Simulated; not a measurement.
# TiC, r2SCAN +U with spin-orbit coupling: a self-consistent calculation at fixed positions

Program: an electronic-structure code (development build), plane waves with its own PAW datasets. The cell matches entry 1011320 of the Crystallography Open Database, at 0.819 times its volume per atom.

## Input

Lengths are in Å, energies in eV and positions fractional. Keys for the starting density, mixing and convergence are left out.

```yaml
crystal:
  lattice:
    - [0.0, 2.151491, 2.151491]
    - [2.151491, 0.0, 2.151491]
    - [2.151491, 2.151491, 0.0]
  atoms:
    - { symbol: Ti, position: [0.0, 0.0, 0.0], spin: 1, spin_axis: [0.70711, 0.70711, 0.0] }
    - { symbol: C, position: [0.5, 0.5, 0.5] }
kpoints:
  mp_grid: { grid: [7, 7, 7], shift: [0.0, 0.0, 0.0] }
magnetization:
  noncollinear: true
  spin_orbit: true
scf:
  occupations: { method: fermi_dirac, width: 0.0377 }
hamiltonian:
  pseudopotentials: { kind: paw_fr }
  xc: r2scan
  hubbard:
    projectors: all-electron-ortho-atomic
    sites: [{ species: Ti, l: d, u_eff: 2.42 }]
basis:
  ecutwfc: 500
```

## Result

- Free energy: -2754.9223 eV per cell, -1377.4612 eV per atom (its zero depends on the PAW datasets)
- Energy extrapolated to zero smearing: -2754.9216 eV per cell
- Valence electrons: 16
- k-points at the start of the run: 64
- Spin: spinor wavefunctions, with every site's spin moment under 0.01 μB

Electrons near each atom are the smooth valence density's integral over a sphere (radii in Å: Ti 1.40, C 1.06). The spheres may overlap, only waves up to 11 Å⁻¹ are summed, and the values aren't ionic charges.

| Atom | Electrons |
|---|---|
| Ti 1 | 11.53 |
| C 2 | 4.04 |

Eigenvalues of the Hubbard occupation matrices (spin and orbital together):

- Ti 1 3d: 0.19 0.19 0.19 0.19 0.19 0.19 0.38 0.38 0.38 0.38

Long-wave Fourier components of the smooth valence density, as its integral over the cell times exp(-iG·r), in electrons:

| h k l | d, Å | Re | Im |
|---|---|---|---|
| 0 0 1 | 2.484 | 4.18 | 0.00 |
| 0 1 0 | 2.484 | 4.18 | 0.00 |
| 1 0 0 | 2.484 | 4.18 | 0.00 |
| 1 1 1 | 2.484 | 4.18 | 0.00 |
| 0 1 1 | 2.151 | 6.72 | 0.00 |
| 1 0 1 | 2.151 | 6.72 | 0.00 |
| 1 1 0 | 2.151 | 6.72 | 0.00 |
| 0 1 -1 | 1.521 | 3.51 | 0.00 |
| 1 0 -1 | 1.521 | 3.51 | 0.00 |
| 1 1 2 | 1.521 | 3.51 | 0.00 |
| 1 2 1 | 1.521 | 3.51 | 0.00 |
| 1 -1 0 | 1.521 | 3.51 | 0.00 |
| 2 1 1 | 1.521 | 3.51 | 0.00 |
| 1 1 -1 | 1.297 | 1.93 | 0.00 |

This state isn't known to be the ground state.
